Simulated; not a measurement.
# Rb2Zn2F8, r2SCAN: a self-consistent calculation at fixed positions

Program: an electronic-structure code (development build), plane waves with its own PAW datasets. The cell is a known structure type with other elements put in, at an estimated volume. It was generated, and needn't be a real material.

## Input

Lengths are in Å, energies in eV and positions fractional. Keys for the starting density, mixing and convergence are left out.

```yaml
crystal:
  lattice:
    - [4.155809, 0.0, 0.0]
    - [2.077904, -7.307161, 0.0]
    - [0.0, 0.0, -5.860284]
  atoms:
    - { symbol: Rb, position: [0.85166, 0.29668, 0.4658] }
    - { symbol: Rb, position: [0.14834, 0.70332, 0.9658] }
    - { symbol: Zn, position: [0.41447, 0.17106, 0.0] }
    - { symbol: Zn, position: [0.58553, 0.82894, 0.5] }
    - { symbol: F, position: [0.3045, 0.391, 0.1955] }
    - { symbol: F, position: [0.6955, 0.609, 0.6955] }
    - { symbol: F, position: [0.3347, 0.3306, 0.735] }
    - { symbol: F, position: [0.6653, 0.6694, 0.235] }
    - { symbol: F, position: [0.4755, 0.049, 0.3108] }
    - { symbol: F, position: [0.5245, 0.951, 0.8108] }
    - { symbol: F, position: [0.9211, 0.1578, 0.0092] }
    - { symbol: F, position: [0.0789, 0.8422, 0.5092] }
kpoints:
  mp_grid: { grid: [5, 3, 3], shift: [0.0, 0.5, 0.0] }
magnetization:
  spin_polarized: false
scf:
  occupations: { method: fermi_dirac }
  lower_state_search: "off"
hamiltonian:
  pseudopotentials: { kind: paw }
  xc: r2scan
basis:
  ecutwfc: 500
```

## Result

- Free energy: -19689.3565 eV per cell, -1640.7797 eV per atom (its zero depends on the PAW datasets)
- Energy extrapolated to zero smearing: -19689.1883 eV per cell
- Valence electrons: 98
- k-points at the start of the run: 16
- Spin: not polarised

Electrons near each atom are the smooth valence density's integral over a sphere (radii in Å: Rb 1.40, Zn 1.40, F 0.96). The spheres may overlap, only waves up to 11 Å⁻¹ are summed, and the values aren't ionic charges.

| Atom | Electrons |
|---|---|
| Rb 1 | 7.50 |
| Rb 2 | 7.50 |
| Zn 3 | 11.61 |
| Zn 4 | 11.61 |
| F 5 | 6.64 |
| F 6 | 6.64 |
| F 7 | 6.65 |
| F 8 | 6.65 |
| F 9 | 6.70 |
| F 10 | 6.70 |
| F 11 | 6.69 |
| F 12 | 6.69 |

Long-wave Fourier components of the smooth valence density, as its integral over the cell times exp(-iG·r), in electrons:

| h k l | d, Å | Re | Im |
|---|---|---|---|
| 0 1 0 | 7.307 | 9.16 | 0.00 |
| 0 1 1 | 4.572 | -3.22 | -16.4 |
| 0 1 -1 | 4.572 | 3.22 | -16.4 |
| 1 1 0 | 3.997 | -20.9 | 0.00 |
| 1 0 0 | 3.997 | -20.9 | 0.00 |
| 0 2 0 | 3.654 | -17.6 | 0.00 |
| 1 0 1 | 3.302 | 0.00 | -12.8 |
| 1 0 -1 | 3.302 | 0.00 | -12.8 |
| 1 1 1 | 3.302 | 0.00 | 12.8 |
| 1 1 -1 | 3.302 | 0.00 | 12.8 |
| 1 2 0 | 3.162 | 4.07 | 0.00 |
| 1 -1 0 | 3.162 | 4.07 | 0.00 |
| 0 2 1 | 3.100 | -4.66 | -23.8 |
| 0 2 -1 | 3.100 | 4.66 | -23.8 |

This state isn't known to be the ground state.
